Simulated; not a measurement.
# Au4Ge2S6, a composed functional: a self-consistent calculation at fixed positions

Program: an electronic-structure code (development build), plane waves with its own PAW datasets. The cell is a known structure type with other elements put in, at an estimated volume. It was generated, and needn't be a real material.

## Input

Lengths are in Å, energies in eV and positions fractional. Keys for the starting density, mixing and convergence are left out.

```yaml
crystal:
  lattice:
    - [6.786047, 0.0, 0.0]
    - [3.393023, -5.944995, 0.0]
    - [2.15466, 0.0, -6.435113]
  atoms:
    - { symbol: Au, position: [0.91333, 0.17314, 0.50006] }
    - { symbol: Au, position: [0.08647, 0.82686, 6.0e-05] }
    - { symbol: Au, position: [0.26812, 0.49354, 0.49537] }
    - { symbol: Au, position: [0.76166, 0.50646, 0.99537] }
    - { symbol: Ge, position: [0.61403, 0.82826, 0.47698] }
    - { symbol: Ge, position: [0.44229, 0.17174, 0.97698] }
    - { symbol: S, position: [0.3054, 0.1622, 0.35999] }
    - { symbol: S, position: [0.4676, 0.8378, 0.85999] }
    - { symbol: S, position: [0.63438, 0.50884, 0.36828] }
    - { symbol: S, position: [0.14322, 0.49116, 0.86828] }
    - { symbol: S, position: [0.9764, 0.8315, 0.37532] }
    - { symbol: S, position: [0.8079, 0.1685, 0.87532] }
kpoints:
  mp_grid: { grid: [3, 3, 3], shift: [0.0, 0.0, 0.0] }
magnetization:
  spin_polarized: false
scf:
  occupations: { method: tetrahedron }
  lower_state_search: "off"
hamiltonian:
  pseudopotentials: { kind: paw }
  xc: { exchange: r2scan, correlation: pbe }
basis:
  ecutwfc: 500
```

## Result

- Free energy: -66686.3858 eV per cell, -5557.1988 eV per atom (its zero depends on the PAW datasets)
- Valence electrons: 140
- k-points at the start of the run: 10
- Spin: not polarised

Electrons near each atom are the smooth valence density's integral over a sphere (radii in Å: Au 1.40, Ge 1.40, S 1.32). The spheres may overlap, only waves up to 11 Å⁻¹ are summed, and the values aren't ionic charges.

| Atom | Electrons |
|---|---|
| Au 1 | 17.98 |
| Au 2 | 17.98 |
| Au 3 | 17.98 |
| Au 4 | 17.98 |
| Ge 5 | 12.80 |
| Ge 6 | 12.80 |
| S 7 | 5.38 |
| S 8 | 5.38 |
| S 9 | 5.53 |
| S 10 | 5.53 |
| S 11 | 5.52 |
| S 12 | 5.52 |

Long-wave Fourier components of the smooth valence density, as its integral over the cell times exp(-iG·r), in electrons:

| h k l | d, Å | Re | Im |
|---|---|---|---|
| 0 1 0 | 5.945 | -6.05 | 0.00 |
| 1 0 0 | 5.659 | 6.80 | 3.35 |
| 1 1 0 | 5.659 | 6.80 | 3.35 |
| 1 0 1 | 4.998 | 1.77 | 3.01 |
| 1 1 1 | 4.998 | -1.77 | -3.01 |
| 0 1 1 | 4.367 | 2.88 | 7.02 |
| 0 1 -1 | 4.367 | -2.88 | 7.02 |
| 1 0 -1 | 3.761 | -0.04 | 2.68 |
| 1 1 -1 | 3.761 | 0.04 | -2.68 |
| 1 2 0 | 3.375 | 1.08 | -0.20 |
| 1 -1 0 | 3.375 | 1.08 | -0.20 |
| 0 0 2 | 3.218 | 67.1 | 24.2 |
| 2 1 0 | 3.217 | 70.9 | 5.60 |
| 1 2 1 | 3.217 | 19.4 | 68.6 |

This state isn't known to be the ground state.
